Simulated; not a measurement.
# Np8, r2SCAN: a self-consistent calculation at fixed positions

Program: an electronic-structure code (development build), plane waves with its own PAW datasets. The cell matches entry 9008585 of the Crystallography Open Database, at 1.000 times its volume per atom.

## Input

Lengths are in Å, energies in eV and positions fractional. Keys for the starting density, mixing and convergence are left out.

```yaml
crystal:
  lattice:
    - [4.723, 0.0, 0.0]
    - [0.0, 4.887, 0.0]
    - [0.0, 0.0, 6.663]
  atoms:
    - { symbol: Np, position: [0.25, 0.208, 0.036] }
    - { symbol: Np, position: [0.25, 0.292, 0.536] }
    - { symbol: Np, position: [0.75, 0.792, 0.964] }
    - { symbol: Np, position: [0.75, 0.708, 0.464] }
    - { symbol: Np, position: [0.25, 0.842, 0.319] }
    - { symbol: Np, position: [0.25, 0.658, 0.819] }
    - { symbol: Np, position: [0.75, 0.158, 0.681] }
    - { symbol: Np, position: [0.75, 0.342, 0.181] }
kpoints:
  mp_grid: { grid: [4, 4, 3], shift: [0.5, 0.0, 0.5] }
magnetization:
  spin_polarized: false
scf:
  occupations: { method: fermi_dirac }
  lower_state_search: standard
hamiltonian:
  pseudopotentials: { kind: paw }
  xc: r2scan
basis:
  ecutwfc: 500
```

## Result

- Free energy: -116575.6758 eV per cell, -14571.9595 eV per atom (its zero depends on the PAW datasets)
- Energy extrapolated to zero smearing: -116575.3598 eV per cell
- Valence electrons: 120
- k-points at the start of the run: 12
- Spin: not polarised

Electrons near each atom are the smooth valence density's integral over a sphere (radii in Å: Np 1.40). The spheres may overlap, only waves up to 11 Å⁻¹ are summed, and the values aren't ionic charges.

| Atom | Electrons |
|---|---|
| Np 1 | 13.05 |
| Np 2 | 13.05 |
| Np 3 | 13.05 |
| Np 4 | 13.05 |
| Np 5 | 12.99 |
| Np 6 | 12.99 |
| Np 7 | 12.99 |
| Np 8 | 12.99 |

Long-wave Fourier components of the smooth valence density, as the integral over the cell of the density times exp(-iG·r), in electrons:

| h k l | d, Å | Re | Im |
|---|---|---|---|
| 0 1 1 | 3.941 | 0.92 | 0.00 |
| 0 1 -1 | 3.941 | 0.92 | 0.00 |
| 1 1 0 | 3.396 | -4.05 | 0.00 |
| 1 -1 0 | 3.396 | 4.05 | 0.00 |
| 0 0 2 | 3.332 | 7.65 | 0.00 |
| 1 1 1 | 3.026 | -14.9 | 0.00 |
| 1 1 -1 | 3.026 | 14.9 | 0.00 |
| 1 -1 1 | 3.026 | -14.9 | 0.00 |
| 1 -1 -1 | 3.026 | 14.9 | 0.00 |
| 0 1 2 | 2.753 | -24.3 | 0.00 |
| 0 1 -2 | 2.753 | 24.3 | 0.00 |
| 1 0 2 | 2.722 | 7.02 | 0.00 |
| 1 0 -2 | 2.722 | -7.02 | 0.00 |
| 0 2 0 | 2.443 | -22.4 | 0.00 |

This state isn't known to be the ground state.
